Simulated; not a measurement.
# Al3Y3Ge2Ag, a composed functional: a self-consistent calculation at fixed positions

Program: an electronic-structure code (development build), plane waves with its own PAW datasets. The cell is a known structure type with other elements put in, at an estimated volume. It was generated, and needn't be a real material.

## Input

Lengths are in Å, energies in eV and positions fractional. Keys for the starting density, mixing and convergence are left out.

```yaml
crystal:
  lattice:
    - [7.016071, 0.0, 0.0]
    - [0.0, 7.016071, 0.0]
    - [0.0, 0.0, 4.197162]
  atoms:
    - { symbol: Al, position: [0.2268, 0.0, 0.5] }
    - { symbol: Al, position: [0.7732, 0.7732, 0.5] }
    - { symbol: Al, position: [0.0, 0.2268, 0.5] }
    - { symbol: "Y", position: [0.5963, 0.0, 0.0] }
    - { symbol: "Y", position: [0.4037, 0.4037, 0.0] }
    - { symbol: "Y", position: [0.0, 0.5963, 0.0] }
    - { symbol: Ge, position: [0.33333, 0.66667, 0.5] }
    - { symbol: Ge, position: [0.66667, 0.33333, 0.5] }
    - { symbol: Ag, position: [0.0, 0.0, 0.0] }
kpoints:
  mp_grid: { grid: [3, 3, 4], shift: [0.0, 0.0, 0.5] }
magnetization:
  spin_polarized: false
scf:
  occupations: { method: fermi_dirac }
  lower_state_search: "off"
hamiltonian:
  pseudopotentials: { kind: paw }
  xc: { exchange: r2scan, correlation: pbe }
basis:
  ecutwfc: 500
```

## Result

- Free energy: -29407.4043 eV per cell, -3267.4894 eV per atom (its zero depends on the PAW datasets)
- Energy extrapolated to zero smearing: -29407.3313 eV per cell
- Valence electrons: 89
- k-points at the start of the run: 8
- Spin: not polarised

Electrons near each atom are the smooth valence density's integral over a sphere (radii in Å: Al 1.40, Y 1.40, Ge 1.40, Ag 1.40). The spheres may overlap, only waves up to 11 Å⁻¹ are summed, and the values aren't ionic charges.

| Atom | Electrons |
|---|---|
| Al 1 | 2.26 |
| Al 2 | 2.03 |
| Al 3 | 2.26 |
| Y 4 | 8.87 |
| Y 5 | 8.91 |
| Y 6 | 8.87 |
| Ge 7 | 13.04 |
| Ge 8 | 13.04 |
| Ag 9 | 18.28 |

Long-wave Fourier components of the smooth valence density, as its integral over the cell times exp(-iG·r), in electrons:

| h k l | d, Å | Re | Im |
|---|---|---|---|
| 0 1 0 | 7.016 | 1.47 | 0.05 |
| 1 0 0 | 7.016 | 1.47 | 0.05 |
| 1 1 0 | 4.961 | 28.9 | 13.8 |
| 1 -1 0 | 4.961 | 1.24 | 0.00 |
| 0 0 1 | 4.197 | 9.82 | 0.00 |
| 0 1 1 | 3.602 | 19.6 | 0.09 |
| 0 1 -1 | 3.602 | 19.6 | 0.09 |
| 1 0 1 | 3.602 | 19.6 | 0.09 |
| 1 0 -1 | 3.602 | 19.6 | 0.09 |
| 0 2 0 | 3.508 | 12.9 | -0.01 |
| 2 0 0 | 3.508 | 12.9 | -0.01 |
| 1 1 1 | 3.204 | -13.6 | 12.7 |
| 1 1 -1 | 3.204 | -13.6 | 12.7 |
| 1 -1 1 | 3.204 | 18.9 | 0.00 |

This state isn't known to be the ground state.
